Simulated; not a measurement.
# Yb6Ag4, a composed functional: a self-consistent calculation at fixed positions

Program: an electronic-structure code (development build), plane waves with its own PAW datasets. The cell matches entry 1509728 of the Crystallography Open Database, at 0.992 times its volume per atom.

## Input

Lengths are in Å, energies in eV and positions fractional. Keys for the starting density, mixing and convergence are left out.

```yaml
crystal:
  lattice:
    - [8.19748251, 0.0, 0.0]
    - [0.0, 8.19748251, 0.0]
    - [0.0, 0.0, 4.2069572]
  atoms:
    - { symbol: Yb, position: [0.181, 0.681, 0.5], spin: 1.0 }
    - { symbol: Yb, position: [0.319, 0.181, 0.5], spin: 1.0 }
    - { symbol: Yb, position: [0.819, 0.319, 0.5], spin: 1.0 }
    - { symbol: Yb, position: [0.681, 0.819, 0.5], spin: 1.0 }
    - { symbol: Ag, position: [0.389, 0.889, 0.0] }
    - { symbol: Ag, position: [0.111, 0.389, 0.0] }
    - { symbol: Ag, position: [0.611, 0.111, 0.0] }
    - { symbol: Ag, position: [0.889, 0.611, 0.0] }
    - { symbol: Yb, position: [0.0, 0.0, 0.0], spin: 1.0 }
    - { symbol: Yb, position: [0.5, 0.5, 0.0], spin: 1.0 }
kpoints:
  mp_grid: { grid: [3, 3, 4], shift: [0.0, 0.0, 0.5] }
magnetization:
  spin_polarized: true
scf:
  occupations: { method: fermi_dirac }
hamiltonian:
  pseudopotentials: { kind: paw }
  xc:
    exchange: { pbe: { weight: 1.0, kappa: 0.944, mu: 0.1722 } }
    correlation: { pbesol: 1.0 }
basis:
  ecutwfc: 420
```

## Result

- Free energy: -112739.4395 eV per cell, -11273.9440 eV per atom (its zero depends on the PAW datasets)
- Energy extrapolated to zero smearing: -112739.1555 eV per cell
- Valence electrons: 220
- k-points at the start of the run: 6
- Spin: collinear, with every site's spin moment under 0.01 μB

Electrons near each atom are the smooth valence density's integral over a sphere (radii in Å: Yb 1.40, Ag 1.40). The spheres may overlap, only waves up to 11 Å⁻¹ are summed, and the values aren't ionic charges.

| Atom | Electrons |
|---|---|
| Yb 1 | 21.97 |
| Yb 2 | 21.97 |
| Yb 3 | 21.97 |
| Yb 4 | 21.97 |
| Ag 5 | 18.13 |
| Ag 6 | 18.13 |
| Ag 7 | 18.13 |
| Ag 8 | 18.13 |
| Yb 9 | 21.98 |
| Yb 10 | 21.98 |

Long-wave Fourier components of the smooth valence density, as its integral over the cell times exp(-iG·r), in electrons:

| h k l | d, Å | Re | Im |
|---|---|---|---|
| 1 1 0 | 5.796 | -12.3 | 0.00 |
| 1 -1 0 | 5.796 | -12.3 | 0.00 |
| 0 0 1 | 4.207 | 22.6 | 0.00 |
| 0 2 0 | 4.099 | -0.72 | 0.00 |
| 2 0 0 | 4.099 | -0.72 | 0.00 |
| 1 2 0 | 3.666 | -14.1 | 0.00 |
| 1 -2 0 | 3.666 | 14.1 | 0.00 |
| 2 1 0 | 3.666 | 14.1 | 0.00 |
| 2 -1 0 | 3.666 | -14.1 | 0.00 |
| 1 1 1 | 3.405 | 15.3 | 0.00 |
| 1 1 -1 | 3.405 | 15.3 | 0.00 |
| 1 -1 1 | 3.405 | 15.3 | 0.00 |
| 1 -1 -1 | 3.405 | 15.3 | 0.00 |
| 0 2 1 | 2.936 | 83.0 | 0.00 |

This state isn't known to be the ground state.
